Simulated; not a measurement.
# C2, r2SCAN: a self-consistent calculation at fixed positions

Program: an electronic-structure code (development build), plane waves with its own PAW datasets. The system is an isolated atom, molecule or cluster in a periodic box.

## Input

Lengths are in Å, energies in eV and positions fractional. Keys for the starting density, mixing and convergence are left out.

```yaml
crystal:
  lattice:
    - [8.587328, 0.0, 0.0]
    - [0.0, 8.643308, 0.0]
    - [0.0, 0.0, 7.524836]
  atoms:
    - { symbol: C, position: [0.54604323, 0.451674264, 0.509660739], spin: -1.0 }
    - { symbol: C, position: [0.45395677, 0.548325736, 0.490339261], spin: 1.0 }
kpoints:
  mp_grid: { grid: [1, 1, 1], shift: [0.0, 0.0, 0.0] }
magnetization:
  spin_polarized: true
scf:
  occupations: { method: gaussian, width: 0.0221 }
hamiltonian:
  pseudopotentials: { kind: paw }
  xc: r2scan
basis:
  ecutwfc: 500
```

## Result

- Free energy: -493.9915 eV per cell, -246.9957 eV per atom (its zero depends on the PAW datasets)
- Energy extrapolated to zero smearing: -493.9915 eV per cell
- Valence electrons: 8
- k-points at the start of the run: 1
- Spin: collinear
- Total spin moment of the cell: about 0.0 μB

Electrons near each atom are the smooth valence density's integral over a sphere (radii in Å: C 1.06). The spheres may overlap, only waves up to 11 Å⁻¹ are summed, and the values aren't ionic charges. The spin moments are the program's own, from other spheres that don't overlap.

| Atom | Electrons | Spin moment, μB |
|---|---|---|
| C 1 | 4.14 | -0.28 |
| C 2 | 4.14 | 0.28 |

Long-wave Fourier components of the smooth valence density, as its integral over the cell times exp(-iG·r), in electrons:

| h k l | d, Å | Re | Im |
|---|---|---|---|
| 0 1 0 | 8.643 | -7.13 | 0.00 |
| 1 0 0 | 8.587 | -7.15 | 0.00 |
| 0 0 1 | 7.525 | -7.21 | 0.00 |
| 1 1 0 | 6.092 | 6.85 | 0.00 |
| 1 -1 0 | 6.092 | 5.92 | 0.00 |
| 0 1 1 | 5.675 | 6.53 | 0.00 |
| 0 1 -1 | 5.675 | 6.34 | 0.00 |
| 1 0 1 | 5.659 | 6.37 | 0.00 |
| 1 0 -1 | 5.659 | 6.55 | 0.00 |
| 1 1 1 | 4.735 | -6.21 | 0.00 |
| 1 1 -1 | 4.735 | -6.20 | 0.00 |
| 1 -1 1 | 4.735 | -5.19 | 0.00 |
| 1 -1 -1 | 4.735 | -5.53 | 0.00 |
| 0 2 0 | 4.322 | 5.07 | 0.00 |

This state isn't known to be the ground state.
